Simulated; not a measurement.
# Au7Sn2N4, PBEsol: a self-consistent calculation at fixed positions

Program: an electronic-structure code (development build), plane waves with its own PAW datasets. The cell is a known structure type with other elements put in, at an estimated volume. It was generated, and needn't be a real material.

## Input

Lengths are in Å, energies in eV and positions fractional. Keys for the starting density, mixing and convergence are left out.

```yaml
crystal:
  lattice:
    - [5.649, 0.0, 0.0]
    - [-2.8245, 4.892179, 0.0]
    - [-2.8245, 1.630724, 8.042916]
  atoms:
    - { symbol: Au, position: [0.78747, 0.21253, 0.77031] }
    - { symbol: Au, position: [0.78747, 0.80463, 0.77031] }
    - { symbol: Au, position: [0.19537, 0.21253, 0.77031] }
    - { symbol: Au, position: [0.21253, 0.78747, 0.22969] }
    - { symbol: Au, position: [0.80463, 0.78747, 0.22969] }
    - { symbol: Au, position: [0.21253, 0.19537, 0.22969] }
    - { symbol: Au, position: [0.0, 0.0, 0.0] }
    - { symbol: Sn, position: [0.45008, 0.54992, 0.35024] }
    - { symbol: Sn, position: [0.54992, 0.45008, 0.64976] }
    - { symbol: "N", position: [0.18684, 0.81316, 0.56052] }
    - { symbol: "N", position: [0.81316, 0.18684, 0.43948] }
    - { symbol: "N", position: [0.31482, 0.68518, 0.94446] }
    - { symbol: "N", position: [0.68518, 0.31482, 0.05554] }
kpoints:
  mp_grid: { grid: [4, 4, 3], shift: [0.5, 0.5, 0.5] }
magnetization:
  spin_polarized: false
scf:
  occupations: { method: fermi_dirac }
  lower_state_search: "off"
hamiltonian:
  pseudopotentials: { kind: paw }
  xc: pbesol
basis:
  ecutwfc: 420
```

## Result

- Free energy: -104413.3128 eV per cell, -8031.7933 eV per atom (its zero depends on the PAW datasets)
- Energy extrapolated to zero smearing: -104413.0458 eV per cell
- Valence electrons: 181
- k-points at the start of the run: 16
- Spin: not polarised

Electrons near each atom are the smooth valence density's integral over a sphere (radii in Å: Au 1.40, Sn 1.40, N 1.02). The spheres may overlap, only waves up to 11 Å⁻¹ are summed, and the values aren't ionic charges.

| Atom | Electrons |
|---|---|
| Au 1 | 18.84 |
| Au 2 | 18.84 |
| Au 3 | 18.84 |
| Au 4 | 18.84 |
| Au 5 | 18.84 |
| Au 6 | 18.84 |
| Au 7 | 19.46 |
| Sn 8 | 13.83 |
| Sn 9 | 13.83 |
| N 10 | 4.12 |
| N 11 | 4.12 |
| N 12 | 4.11 |
| N 13 | 4.11 |

Long-wave Fourier components of the smooth valence density, as its integral over the cell times exp(-iG·r), in electrons:

| h k l | d, Å | Re | Im |
|---|---|---|---|
| 0 0 1 | 8.043 | 16.2 | 0.00 |
| 0 1 0 | 4.795 | 19.5 | 0.00 |
| 1 0 0 | 4.795 | 19.5 | 0.00 |
| 1 -1 -1 | 4.795 | 19.5 | 0.00 |
| 0 1 1 | 4.534 | 53.8 | 0.00 |
| 1 0 -1 | 4.534 | 53.8 | 0.00 |
| 1 -1 0 | 4.534 | 53.8 | 0.00 |
| 0 0 2 | 4.021 | -62.9 | 0.00 |
| 1 0 1 | 3.800 | -5.44 | 0.00 |
| 1 -1 -2 | 3.800 | -5.44 | 0.00 |
| 0 1 -1 | 3.800 | -5.44 | 0.00 |
| 0 1 2 | 3.436 | -0.47 | 0.00 |
| 1 0 -2 | 3.436 | -0.47 | 0.00 |
| 1 -1 1 | 3.436 | -0.47 | 0.00 |

This state isn't known to be the ground state.
